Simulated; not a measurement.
# CdSnNa2S4, LDA: a self-consistent calculation at fixed positions

Program: an electronic-structure code (development build), plane waves with its own PAW datasets. The cell matches entry 7011307 of the Crystallography Open Database, at 1.006 times its volume per atom.

## Input

Lengths are in Å, energies in eV and positions fractional. Keys for the starting density, mixing and convergence are left out.

```yaml
crystal:
  lattice:
    - [4.650009, 4.719644, 0.0]
    - [4.650009, -4.719644, 0.0]
    - [4.657123, 0.0, -4.684846]
  atoms:
    - { symbol: Cd, position: [0.0054, 0.9946, 0.5] }
    - { symbol: Sn, position: [0.25505, 0.74495, 0.0] }
    - { symbol: Na, position: [0.7966, 0.2034, 0.0] }
    - { symbol: Na, position: [0.5373, 0.4627, 0.5] }
    - { symbol: S, position: [0.6156, 0.8502, 0.9741] }
    - { symbol: S, position: [0.1498, 0.3844, 0.0259] }
    - { symbol: S, position: [0.3335, 0.0803, 0.5618] }
    - { symbol: S, position: [0.9197, 0.6665, 0.4382] }
kpoints:
  mp_grid: { grid: [4, 4, 4], shift: [0.5, 0.5, 0.5] }
magnetization:
  spin_polarized: false
scf:
  occupations: { method: methfessel_paxton, width: 0.0601 }
  lower_state_search: "off"
hamiltonian:
  pseudopotentials: { kind: paw }
  xc: lda
basis:
  ecutwfc: 420
```

## Result

- Free energy: -20414.7218 eV per cell, -2551.8402 eV per atom (its zero depends on the PAW datasets)
- Energy extrapolated to zero smearing: -20414.7218 eV per cell
- Valence electrons: 76
- k-points at the start of the run: 20
- Spin: not polarised

Electrons near each atom are the smooth valence density's integral over a sphere (radii in Å: Cd 1.40, Sn 1.40, Na 1.40, S 1.32). The spheres may overlap, only waves up to 11 Å⁻¹ are summed, and the values aren't ionic charges.

| Atom | Electrons |
|---|---|
| Cd 1 | 18.82 |
| Sn 2 | 12.47 |
| Na 3 | 8.22 |
| Na 4 | 8.35 |
| S 5 | 5.33 |
| S 6 | 5.33 |
| S 7 | 5.34 |
| S 8 | 5.34 |

Long-wave Fourier components of the smooth valence density, as its integral over the cell times exp(-iG·r), in electrons:

| h k l | d, Å | Re | Im |
|---|---|---|---|
| 0 1 1 | 5.412 | -8.80 | 7.53 |
| 1 0 1 | 5.412 | -8.80 | -7.53 |
| 0 1 0 | 5.407 | 12.5 | 5.04 |
| 1 0 0 | 5.407 | 12.5 | -5.04 |
| 1 -1 0 | 4.720 | 7.01 | 0.28 |
| 0 0 1 | 4.685 | -5.46 | 0.00 |
| 1 1 1 | 4.650 | -5.50 | 0.00 |
| 1 -1 1 | 3.325 | -34.2 | 20.3 |
| 1 -1 -1 | 3.325 | -34.2 | 20.3 |
| 0 2 1 | 3.312 | -35.5 | 3.40 |
| 2 0 1 | 3.312 | -35.5 | -3.40 |
| 1 1 2 | 3.303 | 25.4 | 0.00 |
| 1 1 0 | 3.298 | 25.4 | 0.00 |
| 1 -2 -1 | 2.841 | -11.8 | -0.87 |

This state isn't known to be the ground state.
